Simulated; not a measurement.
# FeSnAg2S4, a composed functional: a self-consistent calculation at fixed positions

Program: an electronic-structure code (development build), plane waves with its own PAW datasets. The cell matches entry 1008963 of the Crystallography Open Database, at 1.039 times its volume per atom.

## Input

Lengths are in Å, energies in eV and positions fractional. Keys for the starting density, mixing and convergence are left out.

```yaml
crystal:
  lattice:
    - [0.0, 5.814397, 0.0]
    - [5.814397, 0.0, 0.0]
    - [2.907198, 2.907198, -5.551027]
  atoms:
    - { symbol: Fe, position: [0.0, 0.0, 0.0] }
    - { symbol: Sn, position: [0.5, 0.5, 0.0] }
    - { symbol: Ag, position: [0.25, 0.75, 0.5] }
    - { symbol: Ag, position: [0.75, 0.25, 0.5] }
    - { symbol: S, position: [0.377, 0.377, 0.736] }
    - { symbol: S, position: [0.623, 0.113, 0.264] }
    - { symbol: S, position: [0.887, 0.887, 0.736] }
    - { symbol: S, position: [0.113, 0.623, 0.264] }
kpoints:
  mp_grid: { grid: [2, 2, 2], shift: [0, 0, 0] }
magnetization:
  spin_polarized: false
scf:
  occupations: { method: fermi_dirac }
hamiltonian:
  pseudopotentials: { kind: paw }
  xc: { preset: r2scan0, exx: 0.157 }
basis:
  ecutwfc: 500
```

## Result

The hybrid ran on the mesh above. Its free energy and density were then corrected to a 4×4×3 mesh, by adding the change that an r2SCAN run showed between the two meshes.

- Free energy: -29351.4212 eV per cell, -3668.9276 eV per atom (its zero depends on the PAW datasets)
- Valence electrons: 92
- k-points at the start of the run: 4
- Spin: not polarised

Electrons near each atom are the smooth valence density's integral over a sphere (radii in Å: Fe 1.40, Sn 1.40, Ag 1.40, S 1.32). The spheres may overlap, only waves up to 11 Å⁻¹ are summed, and the values aren't ionic charges.

| Atom | Electrons |
|---|---|
| Fe 1 | 15.14 |
| Sn 2 | 12.09 |
| Ag 3 | 18.24 |
| Ag 4 | 18.24 |
| S 5 | 5.36 |
| S 6 | 5.36 |
| S 7 | 5.36 |
| S 8 | 5.36 |

Long-wave Fourier components of the smooth valence density, as its integral over the cell times exp(-iG·r), in electrons:

| h k l | d, Å | Re | Im |
|---|---|---|---|
| 0 0 1 | 5.551 | -9.25 | 0.00 |
| 0 1 0 | 5.151 | 3.25 | 0.00 |
| 0 1 1 | 5.151 | 3.25 | 0.00 |
| 1 0 0 | 5.151 | 3.25 | 0.00 |
| 1 0 1 | 5.151 | 3.25 | 0.00 |
| 1 -1 0 | 4.111 | -7.21 | 0.00 |
| 1 1 1 | 4.111 | -7.21 | 0.00 |
| 1 -1 1 | 3.304 | 47.6 | 12.1 |
| 1 -1 -1 | 3.304 | 47.6 | -12.1 |
| 1 1 0 | 3.304 | 47.6 | 12.1 |
| 1 1 2 | 3.304 | 47.6 | -12.1 |
| 0 1 2 | 3.122 | 3.05 | 0.00 |
| 0 1 -1 | 3.122 | 3.05 | 0.00 |
| 1 0 2 | 3.122 | 3.05 | 0.00 |

This state isn't known to be the ground state.
